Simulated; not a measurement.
# TmMn6As6, r2SCAN: a self-consistent calculation at fixed positions

Program: an electronic-structure code (development build), plane waves with its own PAW datasets. The cell is a known structure type with other elements put in, at an estimated volume. It was generated, and needn't be a real material.

## Input

Lengths are in Å, energies in eV and positions fractional. Keys for the starting density, mixing and convergence are left out.

```yaml
crystal:
  lattice:
    - [5.36314715, 0.0, 0.0]
    - [-2.68157358, 4.64462275, 0.0]
    - [0.0, 0.0, 8.37735702]
  atoms:
    - { symbol: Tm, position: [0.0, 0.0, 0.0] }
    - { symbol: Mn, position: [0.5, 0.0, 0.249] }
    - { symbol: Mn, position: [0.5, 0.5, 0.249] }
    - { symbol: Mn, position: [0.0, 0.5, 0.249] }
    - { symbol: Mn, position: [0.0, 0.5, 0.751] }
    - { symbol: Mn, position: [0.5, 0.5, 0.751] }
    - { symbol: Mn, position: [0.5, 0.0, 0.751] }
    - { symbol: As, position: [0.3333, 0.6667, 0.5] }
    - { symbol: As, position: [0.6666, 0.3333, 0.5] }
    - { symbol: As, position: [0.3333, 0.6667, 0.0] }
    - { symbol: As, position: [0.6666, 0.3333, 0.0] }
    - { symbol: As, position: [0.0, 0.0, 0.3487] }
    - { symbol: As, position: [0.0, 0.0, 0.6513] }
kpoints:
  mp_grid: { grid: [4, 4, 2], shift: [0.0, 0.0, 0.5] }
magnetization:
  spin_polarized: false
scf:
  occupations: { method: fermi_dirac, width: 0.0188 }
  lower_state_search: standard
hamiltonian:
  pseudopotentials: { kind: paw }
  xc: r2scan
basis:
  ecutwfc: 500
```

## Result

- Free energy: -65529.2358 eV per cell, -5040.7104 eV per atom (its zero depends on the PAW datasets)
- Energy extrapolated to zero smearing: -65529.2122 eV per cell
- Valence electrons: 203
- k-points at the start of the run: 16 (the crystal's symmetry wasn't imposed)
- Spin: not polarised

Electrons near each atom are the smooth valence density's integral over a sphere (radii in Å: Tm 1.40, Mn 1.40, As 1.40). The spheres may overlap, only waves up to 11 Å⁻¹ are summed, and the values aren't ionic charges.

| Atom | Electrons |
|---|---|
| Tm 1 | 20.90 |
| Mn 2 | 14.53 |
| Mn 3 | 14.53 |
| Mn 4 | 14.53 |
| Mn 5 | 14.53 |
| Mn 6 | 14.53 |
| Mn 7 | 14.53 |
| As 8 | 14.09 |
| As 9 | 14.09 |
| As 10 | 14.27 |
| As 11 | 14.27 |
| As 12 | 14.02 |
| As 13 | 14.02 |

Long-wave Fourier components of the smooth valence density, as its integral over the cell times exp(-iG·r), in electrons:

| h k l | d, Å | Re | Im |
|---|---|---|---|
| 0 0 1 | 8.377 | 5.79 | 0.00 |
| 0 1 0 | 4.645 | -6.32 | 0.00 |
| 1 -1 0 | 4.645 | -6.33 | -0.01 |
| 1 0 0 | 4.645 | -6.33 | -0.01 |
| 0 0 2 | 4.189 | -15.0 | 0.00 |
| 0 1 1 | 4.062 | 4.39 | 0.00 |
| 0 1 -1 | 4.062 | 4.39 | 0.00 |
| 1 -1 1 | 4.062 | 4.39 | 0.00 |
| 1 -1 -1 | 4.062 | 4.39 | 0.00 |
| 1 0 1 | 4.062 | 4.39 | 0.00 |
| 1 0 -1 | 4.062 | 4.39 | 0.00 |
| 0 1 2 | 3.111 | 10.2 | 0.00 |
| 0 1 -2 | 3.111 | 10.2 | 0.00 |
| 1 -1 2 | 3.111 | 10.2 | -0.01 |

This state isn't known to be the ground state.
